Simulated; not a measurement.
# S4Tl3Ta, a composed functional: a self-consistent calculation at fixed positions

Program: an electronic-structure code (development build), plane waves with its own PAW datasets. The cell is strained, with displaced atoms. It was generated, and needn't be a real material.

## Input

Lengths are in Å, energies in eV and positions fractional. Keys for the starting density, mixing and convergence are left out.

```yaml
crystal:
  lattice:
    - [-3.876289, 3.965733, 3.809084]
    - [3.913044, -3.927549, 3.807655]
    - [3.750606, 3.801865, -3.7709]
  atoms:
    - { symbol: S, position: [0.358961, 0.364785, 0.364995] }
    - { symbol: S, position: [0.644495, 0.017864, 0.004178] }
    - { symbol: S, position: [0.015987, 0.018884, 0.658968] }
    - { symbol: S, position: [0.015651, 0.666363, 0.009261] }
    - { symbol: Tl, position: [0.018243, 0.502655, 0.51048] }
    - { symbol: Tl, position: [0.505206, 0.988329, 0.488205] }
    - { symbol: Tl, position: [0.508766, 0.508537, 0.008382] }
    - { symbol: Ta, position: [0.987615, 0.001427, 0.008061] }
kpoints:
  mp_grid: { grid: [2, 2, 2], shift: [0, 0, 0] }
magnetization:
  spin_polarized: false
scf:
  occupations: { method: cold, width: 0.0132 }
hamiltonian:
  pseudopotentials: { kind: paw }
  xc:
    exchange: pbe
    correlation: pbe
    exx: { coeff: 0.156, omega: 0.154 }
basis:
  ecutwfc: 420
```

## Result

The hybrid ran on the mesh above. Its free energy and density were then corrected to a 4×4×4 mesh, by adding the change that a PBE run showed between the two meshes.

- Free energy: -47886.2513 eV per cell, -5985.7814 eV per atom (its zero depends on the PAW datasets)
- Valence electrons: 76
- k-points at the start of the run: 8
- Spin: not polarised

Electrons near each atom are the smooth valence density's integral over a sphere (radii in Å: S 1.32, Tl 1.40, Ta 1.40). The spheres may overlap, only waves up to 11 Å⁻¹ are summed, and the values aren't ionic charges.

| Atom | Electrons |
|---|---|
| S 1 | 5.27 |
| S 2 | 5.32 |
| S 3 | 5.28 |
| S 4 | 5.33 |
| Tl 5 | 11.15 |
| Tl 6 | 11.15 |
| Tl 7 | 11.15 |
| Ta 8 | 11.16 |

Long-wave Fourier components of the smooth valence density, as the integral over the cell of the density times exp(-iG·r), in electrons:

| h k l | d, Å | Re | Im |
|---|---|---|---|
| 1 -1 0 | 5.544 | 3.26 | 2.78 |
| 1 0 0 | 5.465 | 3.23 | -0.39 |
| 0 1 0 | 5.428 | 3.66 | 0.84 |
| 0 1 -1 | 5.410 | 3.57 | 0.83 |
| 1 0 -1 | 5.375 | 3.11 | 0.62 |
| 0 0 1 | 5.366 | 3.53 | -1.11 |
| 1 -1 1 | 3.882 | 24.8 | -1.81 |
| 1 -1 -1 | 3.830 | 24.6 | -1.24 |
| 1 1 -1 | 3.808 | 25.1 | 0.46 |
| 2 -1 0 | 3.193 | -1.74 | -5.70 |
| 1 -2 1 | 3.182 | -2.80 | 7.60 |
| 1 -2 0 | 3.171 | -3.08 | 8.00 |
| 2 -1 -1 | 3.160 | -1.59 | -5.32 |
| 2 0 -1 | 3.139 | -2.01 | -4.40 |

This state isn't known to be the ground state.
